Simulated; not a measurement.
# Cd6Ga2, r2SCAN: a self-consistent calculation at fixed positions

Program: an electronic-structure code (development build), plane waves with its own PAW datasets. The cell is a known structure type with other elements put in, at an estimated volume. It was generated, and needn't be a real material.

## Input

Lengths are in Å, energies in eV and positions fractional. Keys for the starting density, mixing and convergence are left out.

```yaml
crystal:
  lattice:
    - [3.524096, 5.190885, 0.0]
    - [3.524096, -5.190885, 0.0]
    - [0.0, 0.0, -4.709653]
  atoms:
    - { symbol: Cd, position: [0.3079, 0.1179, 0.75] }
    - { symbol: Cd, position: [0.6921, 0.8821, 0.25] }
    - { symbol: Cd, position: [0.1179, 0.3079, 0.25] }
    - { symbol: Cd, position: [0.8821, 0.6921, 0.75] }
    - { symbol: Ga, position: [0.3679, 0.6321, 0.75] }
    - { symbol: Ga, position: [0.6321, 0.3679, 0.25] }
    - { symbol: Cd, position: [0.8249, 0.1751, 0.75] }
    - { symbol: Cd, position: [0.1751, 0.8249, 0.25] }
kpoints:
  mp_grid: { grid: [3, 3, 4], shift: [0.5, 0.5, 0.5] }
magnetization:
  spin_polarized: false
scf:
  occupations: { method: fermi_dirac }
  lower_state_search: "off"
hamiltonian:
  pseudopotentials: { kind: paw }
  xc: r2scan
basis:
  ecutwfc: 500
```

## Result

- Free energy: -57188.7603 eV per cell, -7148.5950 eV per atom (its zero depends on the PAW datasets)
- Energy extrapolated to zero smearing: -57188.7253 eV per cell
- Valence electrons: 146
- k-points at the start of the run: 8
- Spin: not polarised

Electrons near each atom are the smooth valence density's integral over a sphere (radii in Å: Cd 1.40, Ga 1.40). The spheres may overlap, only waves up to 11 Å⁻¹ are summed, and the values aren't ionic charges.

| Atom | Electrons |
|---|---|
| Cd 1 | 18.76 |
| Cd 2 | 18.76 |
| Cd 3 | 18.76 |
| Cd 4 | 18.76 |
| Ga 5 | 11.77 |
| Ga 6 | 11.77 |
| Cd 7 | 18.77 |
| Cd 8 | 18.77 |

Long-wave Fourier components of the smooth valence density, as its integral over the cell times exp(-iG·r), in electrons:

| h k l | d, Å | Re | Im |
|---|---|---|---|
| 0 1 0 | 5.831 | 14.0 | 0.00 |
| 1 0 0 | 5.831 | 14.0 | 0.00 |
| 1 -1 0 | 5.191 | 3.07 | 0.00 |
| 0 1 1 | 3.664 | 4.29 | 0.00 |
| 0 1 -1 | 3.664 | -4.29 | 0.00 |
| 1 0 1 | 3.664 | -4.29 | 0.00 |
| 1 0 -1 | 3.664 | 4.29 | 0.00 |
| 1 1 0 | 3.524 | -3.61 | 0.00 |
| 1 -1 1 | 3.488 | 11.5 | 0.00 |
| 1 -1 -1 | 3.488 | -11.5 | 0.00 |
| 1 -2 0 | 3.106 | -15.3 | 0.00 |
| 2 -1 0 | 3.106 | -15.3 | 0.00 |
| 0 2 0 | 2.916 | -34.5 | 0.00 |
| 2 0 0 | 2.916 | -34.5 | 0.00 |

This state isn't known to be the ground state.
